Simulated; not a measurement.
# Cu4Ce4Mg2, PBE: a self-consistent calculation at fixed positions

Program: an electronic-structure code (development build), plane waves with its own PAW datasets. The cell is a known structure type with other elements put in, then strained and with its atoms displaced. It was generated, and needn't be a real material.

## Input

Lengths are in Å, energies in eV and positions fractional. Keys for the starting density, mixing and convergence are left out.

```yaml
crystal:
  lattice:
    - [8.105402, 0.039797, -0.035678]
    - [0.039797, 7.888127, -0.071231]
    - [-0.017851, -0.035639, 3.939514]
  atoms:
    - { symbol: Cu, position: [0.379813, 0.884328, 0.007493] }
    - { symbol: Cu, position: [0.123394, 0.374304, 0.998298] }
    - { symbol: Cu, position: [0.608769, 0.119912, 0.014012] }
    - { symbol: Cu, position: [0.887476, 0.6152, 0.004737] }
    - { symbol: Ce, position: [0.172987, 0.6761, 0.484535] }
    - { symbol: Ce, position: [0.331, 0.186864, 0.490665] }
    - { symbol: Ce, position: [0.83115, 0.326363, 0.493542] }
    - { symbol: Ce, position: [0.674839, 0.832897, 0.519194] }
    - { symbol: Mg, position: [0.997006, 0.001928, 0.008364] }
    - { symbol: Mg, position: [0.497551, 0.492569, 0.007901] }
kpoints:
  mp_grid: { grid: [3, 3, 5], shift: [0.0, 0.0, 0.5] }
magnetization:
  spin_polarized: false
scf:
  occupations: { method: fermi_dirac, width: 0.0832 }
  lower_state_search: "off"
hamiltonian:
  pseudopotentials: { kind: paw }
  xc: pbe
basis:
  ecutwfc: 420
```

## Result

- Free energy: -56651.4557 eV per cell, -5665.1456 eV per atom (its zero depends on the PAW datasets)
- Energy extrapolated to zero smearing: -56651.0846 eV per cell
- Valence electrons: 144
- k-points at the start of the run: 23
- Spin: not polarised

Electrons near each atom are the smooth valence density's integral over a sphere (radii in Å: Cu 1.40, Ce 1.40, Mg 1.40). The spheres may overlap, only waves up to 11 Å⁻¹ are summed, and the values aren't ionic charges.

| Atom | Electrons |
|---|---|
| Cu 1 | 18.41 |
| Cu 2 | 18.46 |
| Cu 3 | 18.45 |
| Cu 4 | 18.41 |
| Ce 5 | 9.30 |
| Ce 6 | 9.30 |
| Ce 7 | 9.30 |
| Ce 8 | 9.30 |
| Mg 9 | 8.85 |
| Mg 10 | 8.84 |

Long-wave Fourier components of the smooth valence density, as its integral over the cell times exp(-iG·r), in electrons:

| h k l | d, Å | Re | Im |
|---|---|---|---|
| 1 0 0 | 8.105 | -0.42 | -1.83 |
| 0 1 0 | 7.887 | 0.17 | -2.28 |
| 1 1 0 | 5.680 | -28.9 | 1.80 |
| 1 -1 0 | 5.625 | -27.2 | -1.01 |
| 2 0 0 | 4.052 | 8.24 | 1.15 |
| 0 2 0 | 3.943 | 4.92 | 1.71 |
| 0 0 1 | 3.939 | 54.1 | -3.83 |
| 2 1 0 | 3.619 | -23.6 | -1.61 |
| 2 -1 0 | 3.590 | 25.7 | 0.38 |
| 1 2 0 | 3.560 | 24.4 | 1.05 |
| 1 0 -1 | 3.555 | -0.04 | -2.47 |
| 0 1 -1 | 3.550 | 1.16 | -0.39 |
| 1 -2 0 | 3.532 | -25.8 | 2.73 |
| 1 0 1 | 3.530 | -0.91 | -0.84 |

This state isn't known to be the ground state.
